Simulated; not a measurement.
# P4Ge2Zn2, PBE: a self-consistent calculation at fixed positions

Program: an electronic-structure code (development build), plane waves with its own PAW datasets. The cell is a known structure type with other elements put in, at an estimated volume. It was generated, and needn't be a real material.

## Input

Lengths are in Å, energies in eV and positions fractional. Keys for the starting density, mixing and convergence are left out.

```yaml
crystal:
  lattice:
    - [0.0, 5.443333, 0.0]
    - [5.443333, 0.0, 0.0]
    - [2.721666, 2.721666, -5.35213]
  atoms:
    - { symbol: P, position: [0.375, 0.389, 0.75] }
    - { symbol: P, position: [0.611, 0.125, 0.25] }
    - { symbol: P, position: [0.875, 0.861, 0.75] }
    - { symbol: P, position: [0.139, 0.625, 0.25] }
    - { symbol: Ge, position: [0.5, 0.5, 0.0] }
    - { symbol: Ge, position: [0.25, 0.75, 0.5] }
    - { symbol: Zn, position: [0.0, 0.0, 0.0] }
    - { symbol: Zn, position: [0.75, 0.25, 0.5] }
kpoints:
  mp_grid: { grid: [4, 4, 4], shift: [0.0, 0.0, 0.0] }
magnetization:
  spin_polarized: false
scf:
  occupations: { method: fermi_dirac }
  lower_state_search: "off"
hamiltonian:
  pseudopotentials: { kind: paw }
  xc: pbe
basis:
  ecutwfc: 420
```

## Result

- Free energy: -18252.4509 eV per cell, -2281.5564 eV per atom (its zero depends on the PAW datasets)
- Energy extrapolated to zero smearing: -18252.4508 eV per cell
- Valence electrons: 72
- k-points at the start of the run: 13
- Spin: not polarised

Electrons near each atom are the smooth valence density's integral over a sphere (radii in Å: P 1.39, Ge 1.40, Zn 1.40). The spheres may overlap, only waves up to 11 Å⁻¹ are summed, and the values aren't ionic charges.

| Atom | Electrons |
|---|---|
| P 1 | 4.70 |
| P 2 | 4.70 |
| P 3 | 4.70 |
| P 4 | 4.70 |
| Ge 5 | 13.32 |
| Ge 6 | 13.32 |
| Zn 7 | 11.49 |
| Zn 8 | 11.49 |

Long-wave Fourier components of the smooth valence density, as its integral over the cell times exp(-iG·r), in electrons:

| h k l | d, Å | Re | Im |
|---|---|---|---|
| 0 1 0 | 4.852 | -1.94 | 1.94 |
| 0 1 1 | 4.852 | -1.94 | -1.94 |
| 1 0 0 | 4.852 | -1.94 | -1.94 |
| 1 0 1 | 4.852 | -1.94 | 1.94 |
| 1 1 2 | 3.125 | 36.9 | -7.87 |
| 1 -1 1 | 3.125 | 36.9 | 7.87 |
| 1 -1 -1 | 3.125 | 36.9 | -7.87 |
| 1 1 0 | 3.125 | 36.9 | 7.87 |
| 0 1 2 | 2.984 | -0.92 | 0.92 |
| 1 0 2 | 2.984 | -0.92 | -0.92 |
| 0 1 -1 | 2.984 | -0.92 | -0.92 |
| 1 0 -1 | 2.984 | -0.92 | 0.92 |
| 0 2 1 | 2.722 | 28.5 | 0.00 |
| 2 0 1 | 2.722 | 28.5 | 0.00 |

This state isn't known to be the ground state.
